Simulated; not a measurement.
# CNPH6, r2SCAN: a self-consistent calculation at fixed positions

Program: an electronic-structure code (development build), plane waves with its own PAW datasets. The system is an isolated atom, molecule or cluster in a periodic box.

## Input

Lengths are in Å, energies in eV and positions fractional. Keys for the starting density, mixing and convergence are left out.

```yaml
crystal:
  lattice:
    - [12.372177, 0.0, 0.0]
    - [0.0, 11.352607, 0.0]
    - [0.0, 0.0, 11.494485]
  atoms:
    - { symbol: C, position: [0.562041863, 0.486225717, 0.421439644], spin: 0.3333 }
    - { symbol: "N", position: [0.541095298, 0.51747103, 0.541403278], spin: 0.3333 }
    - { symbol: P, position: [0.411872385, 0.451534773, 0.577752513], spin: 0.3333 }
    - { symbol: H, position: [0.501533174, 0.521476141, 0.361685848], spin: 0.0 }
    - { symbol: H, position: [0.638435083, 0.525477993, 0.394198757], spin: 0.0 }
    - { symbol: H, position: [0.567543266, 0.393348508, 0.409791387], spin: 0.0 }
    - { symbol: H, position: [0.523837018, 0.606651492, 0.546308146], spin: 0.0 }
    - { symbol: H, position: [0.361564917, 0.476726607, 0.472458833], spin: 0.0 }
    - { symbol: H, position: [0.369379141, 0.544176927, 0.638314152], spin: 0.0 }
kpoints:
  mp_grid: { grid: [1, 1, 1], shift: [0.0, 0.0, 0.0] }
magnetization:
  spin_polarized: true
scf:
  occupations: { method: fermi_dirac, width: 0.0834 }
hamiltonian:
  pseudopotentials: { kind: paw }
  xc: r2scan
basis:
  ecutwfc: 500
total_charge: 1
```

## Result

- Free energy: -1484.5963 eV per cell, -164.9551 eV per atom (its zero depends on the PAW datasets)
- Energy extrapolated to zero smearing: -1484.5956 eV per cell
- Valence electrons: 19
- k-points at the start of the run: 1
- Spin: collinear
- Total spin moment of the cell: about 1.0 μB

Electrons near each atom are the smooth valence density's integral over a sphere (radii in Å: C 1.06, N 1.02, P 1.39, H 0.66). The spheres may overlap, only waves up to 11 Å⁻¹ are summed, and the values aren't ionic charges. The spin moments are the program's own, from other spheres that don't overlap.

| Atom | Electrons | Spin moment, μB |
|---|---|---|
| C 1 | 4.77 | 0.00 |
| N 2 | 5.23 | 0.15 |
| P 3 | 5.11 | 0.04 |
| H 4 | 0.86 | 0.03 |
| H 5 | 0.87 | 0.00 |
| H 6 | 0.90 | 0.00 |
| H 7 | 0.90 | 0.01 |
| H 8 | 0.74 | 0.06 |
| H 9 | 0.77 | 0.02 |

Long-wave Fourier components of the smooth valence density, as its integral over the cell times exp(-iG·r), in electrons:

| h k l | d, Å | Re | Im |
|---|---|---|---|
| 1 0 0 | 12.372 | -16.3 | 0.27 |
| 0 0 1 | 11.495 | -16.2 | 0.53 |
| 0 1 0 | 11.353 | -17.6 | -0.81 |
| 1 0 1 | 8.421 | 16.2 | -0.72 |
| 1 0 -1 | 8.421 | 11.6 | -0.06 |
| 1 1 0 | 8.365 | 14.6 | 0.24 |
| 1 -1 0 | 8.365 | 15.6 | -0.95 |
| 0 1 1 | 8.077 | 14.8 | 0.26 |
| 0 1 -1 | 8.077 | 15.2 | 1.05 |
| 1 1 1 | 6.763 | -14.3 | -0.07 |
| 1 1 -1 | 6.763 | -10.5 | 0.05 |
| 1 -1 1 | 6.763 | -15.7 | 1.44 |
| 1 -1 -1 | 6.763 | -11.1 | 0.37 |
| 2 0 0 | 6.186 | 9.89 | -1.42 |

This state isn't known to be the ground state.
